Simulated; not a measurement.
# Fe2O7P2, a composed functional: a self-consistent calculation at fixed positions

Program: an electronic-structure code (development build), plane waves with its own PAW datasets. The cell matches entry 8103721 of the Crystallography Open Database, at 0.995 times its volume per atom.

## Input

Lengths are in Å, energies in eV and positions fractional. Keys for the starting density, mixing and convergence are left out.

```yaml
crystal:
  lattice:
    - [5.50852828, 0.0, 0.0]
    - [-1.25245382, 5.09525387, 0.0]
    - [-0.64920157, -0.85995745, 4.34964057]
  atoms:
    - { symbol: Fe, position: [0.7001, 0.396, 0.4542] }
    - { symbol: O, position: [0.084, 0.45, 0.696] }
    - { symbol: O, position: [0.925, 0.703, 0.251] }
    - { symbol: O, position: [0.368, 0.449, 0.185] }
    - { symbol: O, position: [0.629, 0.694, 0.757] }
    - { symbol: O, position: [0.624, 0.004, 0.247] }
    - { symbol: O, position: [0.036, 0.028, 0.956] }
    - { symbol: P, position: [0.7847, 0.8632, 0.061] }
    - { symbol: Fe, position: [0.2998, 0.7553, 0.4886] }
    - { symbol: O, position: [0.344, 0.127, 0.703] }
    - { symbol: P, position: [0.206, 0.2874, 0.8798] }
kpoints:
  mp_grid: { grid: [4, 4, 4], shift: [0.0, 0.5, 0.0] }
magnetization:
  spin_polarized: false
scf:
  occupations: { method: fermi_dirac }
  lower_state_search: "off"
hamiltonian:
  pseudopotentials: { kind: paw }
  xc: { exchange: { rpbe: 0.85, rpw86: 0.15 }, correlation: pbe }
basis:
  ecutwfc: 420
```

## Result

- Free energy: -14483.2149 eV per cell, -1316.6559 eV per atom (its zero depends on the PAW datasets)
- Energy extrapolated to zero smearing: -14483.0979 eV per cell
- Valence electrons: 84
- k-points at the start of the run: 32
- Spin: not polarised

Electrons near each atom are the smooth valence density's integral over a sphere (radii in Å: Fe 1.40, O 0.95, P 1.39). The spheres may overlap, only waves up to 11 Å⁻¹ are summed, and the values aren't ionic charges.

| Atom | Electrons |
|---|---|
| Fe 1 | 15.38 |
| O 2 | 5.95 |
| O 3 | 5.89 |
| O 4 | 5.92 |
| O 5 | 5.92 |
| O 6 | 5.87 |
| O 7 | 6.05 |
| P 8 | 9.43 |
| Fe 9 | 15.46 |
| O 10 | 5.98 |
| P 11 | 10.30 |

Long-wave Fourier components of the smooth valence density, as the integral over the cell of the density times exp(-iG·r), in electrons:

| h k l | d, Å | Re | Im |
|---|---|---|---|
| 1 0 0 | 5.253 | -6.54 | -2.29 |
| 0 1 0 | 4.998 | -8.42 | 6.69 |
| 0 0 1 | 4.350 | -17.3 | -2.51 |
| 1 -1 0 | 4.227 | -3.12 | -4.75 |
| 1 0 -1 | 3.712 | 0.53 | -2.47 |
| 0 1 -1 | 3.651 | 8.96 | -6.10 |
| 1 1 0 | 3.218 | 6.37 | -4.21 |
| 1 0 1 | 3.077 | 18.7 | 3.22 |
| 1 -1 1 | 3.050 | 20.5 | 14.0 |
| 1 -1 -1 | 3.013 | 26.4 | 4.72 |
| 0 1 1 | 3.005 | 15.5 | -3.10 |
| 1 1 -1 | 2.948 | -26.9 | 19.4 |
| 2 -1 0 | 2.632 | 14.1 | 3.39 |
| 2 0 0 | 2.627 | -13.1 | -2.47 |

This state isn't known to be the ground state. Spin polarisation was switched off, and a magnetic state may lie much lower.
